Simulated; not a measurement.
# ScPd3Sn, a composed functional: a self-consistent calculation at fixed positions

Program: an electronic-structure code (development build), plane waves with its own PAW datasets. The cell is a known structure type with other elements put in, then strained and with its atoms displaced. It was generated, and needn't be a real material.

## Input

Lengths are in Å, energies in eV and positions fractional. Keys for the starting density, mixing and convergence are left out.

```yaml
crystal:
  lattice:
    - [4.369694, 0.050376, -0.027234]
    - [0.050376, 4.391982, -0.018858]
    - [-0.027234, -0.018858, 4.429515]
  atoms:
    - { symbol: Sc, position: [0.006452, 0.989186, 0.013218] }
    - { symbol: Pd, position: [0.05398, 0.51437, 0.529823] }
    - { symbol: Pd, position: [0.461541, 0.002899, 0.484001] }
    - { symbol: Pd, position: [0.52225, 0.522396, 0.995238] }
    - { symbol: Sn, position: [0.533114, 0.511838, 0.501553] }
kpoints:
  mp_grid: { grid: [4, 4, 4], shift: [0.0, 0.0, 0.5] }
magnetization:
  spin_polarized: false
scf:
  occupations: { method: fermi_dirac }
  lower_state_search: "off"
hamiltonian:
  pseudopotentials: { kind: paw }
  xc: { exchange: { pbe: 0.87, slater: 0.13 }, correlation: pbe }
basis:
  ecutwfc: 420
```

## Result

- Free energy: -28968.6089 eV per cell, -5793.7218 eV per atom (its zero depends on the PAW datasets)
- Energy extrapolated to zero smearing: -28968.5597 eV per cell
- Valence electrons: 79
- k-points at the start of the run: 32
- Spin: not polarised

Electrons near each atom are the smooth valence density's integral over a sphere (radii in Å: Sc 1.40, Pd 1.40, Sn 1.40). The spheres may overlap, only waves up to 11 Å⁻¹ are summed, and the values aren't ionic charges.

| Atom | Electrons |
|---|---|
| Sc 1 | 9.27 |
| Pd 2 | 17.98 |
| Pd 3 | 17.88 |
| Pd 4 | 17.86 |
| Sn 5 | 14.29 |

Long-wave Fourier components of the smooth valence density, as its integral over the cell times exp(-iG·r), in electrons:

| h k l | d, Å | Re | Im |
|---|---|---|---|
| 0 0 1 | 4.429 | -16.8 | 1.12 |
| 0 1 0 | 4.391 | -16.8 | 4.45 |
| 1 0 0 | 4.369 | -17.0 | -4.46 |
| 1 1 0 | 3.133 | 3.38 | -3.17 |
| 0 1 -1 | 3.131 | 2.91 | 5.10 |
| 1 0 -1 | 3.129 | 2.81 | 4.18 |
| 0 1 1 | 3.105 | 2.39 | -3.75 |
| 1 0 1 | 3.091 | 3.50 | 8.75 |
| 1 -1 0 | 3.062 | 3.37 | -1.92 |
| 1 1 -1 | 2.576 | 28.2 | -1.83 |
| 1 1 1 | 2.540 | 26.0 | -3.39 |
| 1 -1 -1 | 2.522 | 28.1 | 1.33 |
| 1 -1 1 | 2.515 | 26.5 | -0.45 |
| 0 0 2 | 2.215 | 35.3 | -1.78 |

This state isn't known to be the ground state.
